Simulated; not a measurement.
# Ba2Ce2O6, PBE: a self-consistent calculation at fixed positions

Program: an electronic-structure code (development build), plane waves with its own PAW datasets. The cell matches entry 1010406 of the Crystallography Open Database, at 0.996 times its volume per atom.

## Input

Lengths are in Å, energies in eV and positions fractional. Keys for the starting density, mixing and convergence are left out.

```yaml
crystal:
  lattice:
    - [4.37130905, 0.0, 0.0]
    - [0.0, 8.7426181, 0.0]
    - [0.0, 0.0, 4.37130905]
  atoms:
    - { symbol: Ba, position: [0.0, 0.0, 0.0] }
    - { symbol: Ba, position: [0.0, 0.5, 0.0] }
    - { symbol: Ce, position: [0.5, 0.25, 0.5] }
    - { symbol: Ce, position: [0.5, 0.75, 0.5] }
    - { symbol: O, position: [0.5, 0.25, 0.0] }
    - { symbol: O, position: [0.5, 0.75, 0.0] }
    - { symbol: O, position: [0.0, 0.25, 0.5] }
    - { symbol: O, position: [0.0, 0.75, 0.5] }
    - { symbol: O, position: [0.5, 0.0, 0.5] }
    - { symbol: O, position: [0.5, 0.5, 0.5] }
kpoints:
  mp_grid: { grid: [4, 2, 4], shift: [0.5, 0.0, 0.5] }
magnetization:
  spin_polarized: true
scf:
  occupations: { method: fermi_dirac, width: 0.0154 }
hamiltonian:
  pseudopotentials: { kind: paw }
  xc: pbe
basis:
  ecutwfc: 420
```

## Result

- Free energy: -28470.9450 eV per cell, -2847.0945 eV per atom (its zero depends on the PAW datasets)
- Energy extrapolated to zero smearing: -28470.9450 eV per cell
- Valence electrons: 80
- k-points at the start of the run: 6
- Spin: collinear, with every site's spin moment under 0.01 μB

Electrons near each atom are the smooth valence density's integral over a sphere (radii in Å: Ba 1.40, Ce 1.40, O 0.95). The spheres may overlap, only waves up to 11 Å⁻¹ are summed, and the values aren't ionic charges.

| Atom | Electrons |
|---|---|
| Ba 1 | 7.31 |
| Ba 2 | 7.31 |
| Ce 3 | 9.82 |
| Ce 4 | 9.82 |
| O 5 | 5.68 |
| O 6 | 5.68 |
| O 7 | 5.68 |
| O 8 | 5.68 |
| O 9 | 5.68 |
| O 10 | 5.68 |

Long-wave Fourier components of the smooth valence density, as its integral over the cell times exp(-iG·r), in electrons:

| h k l | d, Å | Re | Im |
|---|---|---|---|
| 0 0 1 | 4.371 | -14.1 | 0.00 |
| 0 2 0 | 4.371 | -14.1 | 0.00 |
| 1 0 0 | 4.371 | -14.1 | 0.00 |
| 0 2 1 | 3.091 | 7.60 | 0.00 |
| 0 2 -1 | 3.091 | 7.60 | 0.00 |
| 1 0 1 | 3.091 | 7.60 | 0.00 |
| 1 0 -1 | 3.091 | 7.60 | 0.00 |
| 1 2 0 | 3.091 | 7.60 | 0.00 |
| 1 -2 0 | 3.091 | 7.60 | 0.00 |
| 1 2 1 | 2.524 | 22.1 | 0.00 |
| 1 2 -1 | 2.524 | 22.1 | 0.00 |
| 1 -2 1 | 2.524 | 22.1 | 0.00 |
| 1 -2 -1 | 2.524 | 22.1 | 0.00 |
| 0 0 2 | 2.186 | 27.6 | 0.00 |

This state isn't known to be the ground state. An open f shell has many self-consistent states, and a run often ends in a higher one.
